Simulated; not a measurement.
# Fe2O6Bi2, r2SCAN +U: a self-consistent calculation at fixed positions

Program: an electronic-structure code (development build), plane waves with its own PAW datasets. The cell matches entry 1531017 of the Crystallography Open Database, at 0.961 times its volume per atom.

## Input

Lengths are in Å, energies in eV and positions fractional. Keys for the starting density, mixing and convergence are left out.

```yaml
crystal:
  lattice:
    - [3.92678983, 0.02703646, 3.8993784]
    - [0.02722394, 3.89946721, 0.0]
    - [3.87234194, -0.02703646, -3.8993784]
  atoms:
    - { symbol: Fe, position: [0.0, 0.5, 0.5], spin: 4.0 }
    - { symbol: Fe, position: [0.5, 0.5, 0.0], spin: 4.0 }
    - { symbol: O, position: [0.25, 0.5, 0.75] }
    - { symbol: O, position: [0.75, 0.5, 0.25] }
    - { symbol: O, position: [0.0, 0.0, 0.5] }
    - { symbol: O, position: [0.5, 0.0, 0.0] }
    - { symbol: O, position: [0.25, 0.5, 0.25] }
    - { symbol: O, position: [0.75, 0.5, 0.75] }
    - { symbol: Bi, position: [0.0, 0.0, 0.0] }
    - { symbol: Bi, position: [0.5, 0.0, 0.5] }
kpoints:
  mp_grid: { grid: [3, 5, 4], shift: [0.0, 0.0, 0.0] }
magnetization:
  spin_polarized: true
scf:
  occupations: { method: tetrahedron }
hamiltonian:
  pseudopotentials: { kind: paw }
  xc: r2scan
  hubbard:
    projectors: all-electron-ortho-atomic
    sites: [{ species: Fe, l: d, u_eff: 2.84 }]
basis:
  ecutwfc: 500
```

## Result

- Free energy: -37200.1325 eV per cell, -3720.0133 eV per atom (its zero depends on the PAW datasets)
- Valence electrons: 98
- k-points at the start of the run: 31 (the crystal's symmetry wasn't imposed)
- Spin: collinear
- Total spin moment of the cell: about 0.0 μB

Electrons near each atom are the smooth valence density's integral over a sphere (radii in Å: Fe 1.40, O 0.95, Bi 1.40). The spheres may overlap, only waves up to 11 Å⁻¹ are summed, and the values aren't ionic charges. The spin moments are the program's own, from other spheres that don't overlap.

| Atom | Electrons | Spin moment, μB |
|---|---|---|
| Fe 1 | 16.34 | -3.93 |
| Fe 2 | 16.34 | 3.93 |
| O 3 | 5.72 | 0.00 |
| O 4 | 5.72 | 0.00 |
| O 5 | 5.73 | -0.16 |
| O 6 | 5.73 | 0.16 |
| O 7 | 5.72 | 0.00 |
| O 8 | 5.72 | 0.00 |
| Bi 9 | 12.32 | 0.00 |
| Bi 10 | 12.32 | 0.00 |

Long-wave Fourier components of the smooth valence density, as the integral over the cell of the density times exp(-iG·r), in electrons:

| h k l | d, Å | Re | Im |
|---|---|---|---|
| 1 0 -1 | 3.899 | -16.1 | 0.00 |
| 1 0 1 | 3.899 | -16.1 | 0.00 |
| 0 1 0 | 3.899 | -16.1 | 0.00 |
| 2 0 0 | 2.767 | 27.0 | 0.00 |
| 1 1 -1 | 2.767 | 27.0 | 0.00 |
| 1 1 1 | 2.767 | 27.0 | 0.00 |
| 0 0 2 | 2.748 | 26.8 | 0.00 |
| 1 -1 1 | 2.748 | 26.8 | 0.00 |
| 1 -1 -1 | 2.748 | 26.8 | 0.00 |
| 2 1 0 | 2.267 | 13.8 | 0.00 |
| 0 1 -2 | 2.246 | 13.6 | 0.00 |
| 0 1 2 | 2.246 | 13.6 | 0.00 |
| 2 -1 0 | 2.246 | 13.6 | 0.00 |
| 2 0 -2 | 1.950 | 42.4 | 0.00 |

This state isn't known to be the ground state.
